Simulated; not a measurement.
# TeO2Dy2, PBE: a self-consistent calculation at fixed positions

Program: an electronic-structure code (development build), plane waves with its own PAW datasets. The cell is a known structure type with other elements put in, at an estimated volume. It was generated, and needn't be a real material.

## Input

Lengths are in Å, energies in eV and positions fractional. Keys for the starting density, mixing and convergence are left out.

```yaml
crystal:
  lattice:
    - [0.0, 3.8403884, 0.0]
    - [3.8403884, 0.0, 0.0]
    - [1.9201942, 1.9201942, -6.07559225]
  atoms:
    - { symbol: Te, position: [0.0, 0.0, 0.0] }
    - { symbol: O, position: [0.25, 0.75, 0.5] }
    - { symbol: O, position: [0.75, 0.25, 0.5] }
    - { symbol: Dy, position: [0.33969, 0.33969, 0.32062], spin: 5, spin_axis: [0.28854, 0.28854, -0.91296] }
    - { symbol: Dy, position: [0.66031, 0.66031, 0.67938], spin: -5, spin_axis: [0.28854, 0.28854, -0.91296] }
kpoints:
  mp_grid: { grid: [5, 5, 3], shift: [0.0, 0.0, 0.0] }
magnetization:
  noncollinear: true
  spin_orbit: false
scf:
  occupations: { method: fermi_dirac, width: 0.0173 }
hamiltonian:
  pseudopotentials: { kind: paw }
  xc: pbe
basis:
  ecutwfc: 420
```

## Result

- Free energy: -29334.3145 eV per cell, -5866.8629 eV per atom (its zero depends on the PAW datasets)
- Energy extrapolated to zero smearing: -29334.3137 eV per cell
- Valence electrons: 68
- k-points at the start of the run: 24
- Spin: spinor wavefunctions
- Total spin moment of the cell: about (0.0, 0.0, 0.0) μB

Electrons near each atom are the smooth valence density's integral over a sphere (radii in Å: Te 1.40, O 0.95, Dy 1.40). The spheres may overlap, only waves up to 11 Å⁻¹ are summed, and the values aren't ionic charges. The spin moments are the program's own, under a smooth weight round each atom that overlaps its neighbours', so an atom can show some of a neighbour's spin and they needn't add up to the total.

| Atom | Electrons | Spin moment (x, y, z), μB |
|---|---|---|
| Te 1 | 14.25 | 0.00, 0.00, 0.00 |
| O 2 | 5.79 | 0.00, 0.00, 0.00 |
| O 3 | 5.79 | 0.00, 0.00, 0.00 |
| Dy 4 | 18.00 | 1.36, 1.36, -4.29 |
| Dy 5 | 18.00 | -1.36, -1.36, 4.29 |

Long-wave Fourier components of the smooth valence density, as its integral over the cell times exp(-iG·r), in electrons:

| h k l | d, Å | Re | Im |
|---|---|---|---|
| 0 0 1 | 6.076 | -12.4 | 0.00 |
| 0 1 0 | 3.662 | -4.14 | 0.00 |
| 0 1 1 | 3.662 | -4.14 | 0.00 |
| 1 0 0 | 3.662 | -4.14 | 0.00 |
| 1 0 1 | 3.662 | -4.14 | 0.00 |
| 0 0 2 | 3.038 | 2.67 | 0.00 |
| 0 1 -1 | 2.787 | 32.5 | 0.00 |
| 1 0 -1 | 2.787 | 32.5 | 0.00 |
| 0 1 2 | 2.787 | 32.5 | 0.00 |
| 1 0 2 | 2.787 | 32.5 | 0.00 |
| 1 1 1 | 2.716 | 23.4 | 0.00 |
| 1 -1 0 | 2.716 | 23.4 | 0.00 |
| 1 1 0 | 2.479 | 6.36 | 0.00 |
| 1 1 2 | 2.479 | 6.36 | 0.00 |

This state isn't known to be the ground state. An open f shell has many self-consistent states, and a run often ends in a higher one.
